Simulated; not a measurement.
# HfOs, revPBE with spin-orbit coupling: a self-consistent calculation at fixed positions

Program: an electronic-structure code (development build), plane waves with its own PAW datasets. The cell is a crystal's, with a point defect. It was generated, and needn't be a real material.

## Input

Lengths are in Å, energies in eV and positions fractional. Keys for the starting density, mixing and convergence are left out.

```yaml
crystal:
  lattice:
    - [3.186662, -0.001827, 0.006203]
    - [-0.001827, 3.190936, -0.013104]
    - [0.006203, -0.013104, 3.197481]
  atoms:
    - { symbol: Hf, position: [0.510744, 0.557335, 0.524807] }
    - { symbol: Os, position: [0.012854, 0.927992, 0.969694], spin: 2, spin_axis: [0.00194, -0.0041, 0.99999] }
kpoints:
  mp_grid: { grid: [6, 6, 6], shift: [0.0, 0.0, 0.0] }
magnetization:
  noncollinear: true
  spin_orbit: true
scf:
  occupations: { method: fermi_dirac }
hamiltonian:
  pseudopotentials: { kind: paw_fr }
  xc: revpbe
basis:
  ecutwfc: 420
```

## Result

- Free energy: -27172.0059 eV per cell, -13586.0030 eV per atom (its zero depends on the PAW datasets)
- Energy extrapolated to zero smearing: -27171.9964 eV per cell
- Valence electrons: 42
- k-points at the start of the run: 216
- Spin: spinor wavefunctions, with every site's spin moment under 0.01 μB

Electrons near each atom are the smooth valence density's integral over a sphere (radii in Å: Hf 1.40, Os 1.40). The spheres may overlap, only waves up to 11 Å⁻¹ are summed, and the values aren't ionic charges.

| Atom | Electrons |
|---|---|
| Hf 1 | 24.61 |
| Os 2 | 15.21 |

Long-wave Fourier components of the smooth valence density, as its integral over the cell times exp(-iG·r), in electrons:

| h k l | d, Å | Re | Im |
|---|---|---|---|
| 0 0 1 | 3.197 | -8.41 | 4.71 |
| 0 1 0 | 3.191 | -8.31 | 10.7 |
| 1 0 0 | 3.187 | -8.43 | 0.44 |
| 0 1 -1 | 2.268 | 19.7 | -1.18 |
| 1 0 1 | 2.261 | 19.7 | -2.37 |
| 1 -1 0 | 2.256 | 18.6 | 0.79 |
| 1 1 0 | 2.253 | 18.4 | -3.44 |
| 1 0 -1 | 2.253 | 19.7 | -0.46 |
| 0 1 1 | 2.249 | 16.9 | -3.03 |
| 1 -1 1 | 1.851 | -6.86 | -2.95 |
| 1 1 -1 | 1.845 | -6.36 | 3.72 |
| 1 1 1 | 1.839 | -5.54 | 8.25 |
| 1 -1 -1 | 1.836 | -6.67 | -7.49 |
| 0 0 2 | 1.599 | 11.1 | -1.57 |

This state isn't known to be the ground state.
